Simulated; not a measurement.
# Sr2Fe2O4, r2SCAN +U: a self-consistent calculation at fixed positions

Program: an electronic-structure code (development build), plane waves with its own PAW datasets. The cell matches entry 4124111 of the Crystallography Open Database, at 1.050 times its volume per atom.

## Input

Lengths are in Å, energies in eV and positions fractional. Keys for the starting density, mixing and convergence are left out.

```yaml
crystal:
  lattice:
    - [4.05647816, 0.0, 0.0]
    - [0.0, 8.11295632, 0.0]
    - [0.0, 0.0, 3.53175737]
  atoms:
    - { symbol: Sr, position: [0.5, 0.25, 0.5], spin: 0.0 }
    - { symbol: Sr, position: [0.5, 0.75, 0.5], spin: 0.0 }
    - { symbol: Fe, position: [0.0, 0.0, 0.0], spin: 4.0 }
    - { symbol: Fe, position: [0.0, 0.5, 0.0], spin: -4.0 }
    - { symbol: O, position: [0.5, 0.0, 0.0], spin: 0.0 }
    - { symbol: O, position: [0.5, 0.5, 0.0], spin: 0.0 }
    - { symbol: O, position: [0.0, 0.25, 0.0], spin: 0.0 }
    - { symbol: O, position: [0.0, 0.75, 0.0], spin: 0.0 }
kpoints:
  mp_grid: { grid: [5, 3, 5], shift: [0.5, 0.5, 0.5] }
magnetization:
  spin_polarized: true
scf:
  occupations: { method: fermi_dirac }
hamiltonian:
  pseudopotentials: { kind: paw }
  xc: r2scan
  hubbard:
    projectors: all-electron-ortho-atomic
    sites: [{ species: Fe, l: d, u_eff: 4.0 }]
basis:
  ecutwfc: 500
```

## Result

- Free energy: -18361.3854 eV per cell, -2295.1732 eV per atom (its zero depends on the PAW datasets)
- Energy extrapolated to zero smearing: -18361.3851 eV per cell
- Valence electrons: 76
- k-points at the start of the run: 18
- Spin: collinear
- Total spin moment of the cell: about 0.0 μB

Electrons near each atom are the smooth valence density's integral over a sphere (radii in Å: Sr 1.40, Fe 1.40, O 0.95). The spheres may overlap, only waves up to 11 Å⁻¹ are summed, and the values aren't ionic charges. The spin moments are the program's own, from other spheres that don't overlap.

| Atom | Electrons | Spin moment, μB |
|---|---|---|
| Sr 1 | 8.07 | 0.00 |
| Sr 2 | 8.07 | 0.00 |
| Fe 3 | 15.52 | 3.43 |
| Fe 4 | 15.52 | -3.43 |
| O 5 | 5.71 | 0.10 |
| O 6 | 5.71 | -0.10 |
| O 7 | 5.71 | 0.00 |
| O 8 | 5.71 | 0.00 |

Long-wave Fourier components of the smooth valence density, as its integral over the cell times exp(-iG·r), in electrons:

| h k l | d, Å | Re | Im |
|---|---|---|---|
| 0 2 0 | 4.056 | 13.2 | 0.00 |
| 1 0 0 | 4.056 | 13.2 | 0.00 |
| 0 0 1 | 3.532 | 33.4 | 0.00 |
| 1 2 0 | 2.868 | 13.1 | 0.00 |
| 1 -2 0 | 2.868 | 13.1 | 0.00 |
| 0 2 1 | 2.664 | 28.9 | 0.00 |
| 0 2 -1 | 2.664 | 28.9 | 0.00 |
| 1 0 1 | 2.664 | 28.9 | 0.00 |
| 1 0 -1 | 2.664 | 28.9 | 0.00 |
| 1 2 1 | 2.227 | -1.36 | 0.00 |
| 1 2 -1 | 2.227 | -1.36 | 0.00 |
| 1 -2 1 | 2.227 | -1.36 | 0.00 |
| 1 -2 -1 | 2.227 | -1.36 | 0.00 |
| 0 4 0 | 2.028 | 34.5 | 0.00 |

This state isn't known to be the ground state.
